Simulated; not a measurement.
# Pt2LiO6Ag3, r2SCAN: a self-consistent calculation at fixed positions

Program: an electronic-structure code (development build), plane waves with its own PAW datasets. The cell is a known structure type with other elements put in, then strained and with its atoms displaced. It was generated, and needn't be a real material.

## Input

Lengths are in Å, energies in eV and positions fractional. Keys for the starting density, mixing and convergence are left out.

```yaml
crystal:
  lattice:
    - [2.640348, 4.536044, 0.043334]
    - [2.614352, -4.521009, -0.01954]
    - [1.749017, -0.038632, -6.301858]
  atoms:
    - { symbol: Pt, position: [0.342278, 0.675172, 0.002936] }
    - { symbol: Pt, position: [0.637689, 0.288429, 0.027844] }
    - { symbol: Li, position: [0.991389, 0.992107, 0.001183] }
    - { symbol: O, position: [0.403663, 0.389688, 0.842759] }
    - { symbol: O, position: [0.608811, 0.602703, 0.15927] }
    - { symbol: O, position: [0.724536, 0.083772, 0.838881] }
    - { symbol: O, position: [0.91422, 0.264213, 0.175185] }
    - { symbol: O, position: [0.300567, 0.91502, 0.172864] }
    - { symbol: O, position: [0.058908, 0.695682, 0.846832] }
    - { symbol: Ag, position: [0.836569, 0.159313, 0.51213] }
    - { symbol: Ag, position: [0.179864, 0.830489, 0.517426] }
    - { symbol: Ag, position: [0.483355, 0.493932, 0.506939] }
kpoints:
  mp_grid: { grid: [4, 4, 3], shift: [0.0, 0.0, 0.5] }
magnetization:
  spin_polarized: false
scf:
  occupations: { method: fermi_dirac }
  lower_state_search: "off"
hamiltonian:
  pseudopotentials: { kind: paw }
  xc: r2scan
basis:
  ecutwfc: 500
```

## Result

- Free energy: -51493.6435 eV per cell, -4291.1370 eV per atom (its zero depends on the PAW datasets)
- Energy extrapolated to zero smearing: -51493.6424 eV per cell
- Valence electrons: 132
- k-points at the start of the run: 26
- Spin: not polarised

Electrons near each atom are the smooth valence density's integral over a sphere (radii in Å: Pt 1.40, Li 1.40, O 0.95, Ag 1.40). The spheres may overlap, only waves up to 11 Å⁻¹ are summed, and the values aren't ionic charges.

| Atom | Electrons |
|---|---|
| Pt 1 | 17.66 |
| Pt 2 | 17.94 |
| Li 3 | 3.45 |
| O 4 | 5.70 |
| O 5 | 5.73 |
| O 6 | 5.76 |
| O 7 | 5.73 |
| O 8 | 5.87 |
| O 9 | 5.72 |
| Ag 10 | 18.10 |
| Ag 11 | 18.07 |
| Ag 12 | 18.04 |

Long-wave Fourier components of the smooth valence density, as its integral over the cell times exp(-iG·r), in electrons:

| h k l | d, Å | Re | Im |
|---|---|---|---|
| 0 0 1 | 6.309 | 0.21 | 0.26 |
| 1 -1 0 | 4.528 | -16.5 | 3.38 |
| 1 0 0 | 4.441 | -16.5 | -1.99 |
| 0 1 0 | 4.406 | -8.32 | -1.48 |
| 0 1 1 | 4.093 | -9.54 | -0.05 |
| 1 0 1 | 4.087 | -11.0 | 4.71 |
| 1 -1 -1 | 3.703 | -11.5 | -2.65 |
| 1 -1 1 | 3.655 | -12.5 | -0.41 |
| 1 0 -1 | 3.301 | -14.1 | -0.73 |
| 0 1 -1 | 3.269 | -6.29 | -0.69 |
| 0 0 2 | 3.155 | 49.6 | -9.20 |
| 0 1 2 | 2.910 | -6.27 | -0.41 |
| 1 0 2 | 2.896 | -8.33 | -0.89 |
| 1 -1 -2 | 2.605 | -4.21 | -0.58 |

This state isn't known to be the ground state.
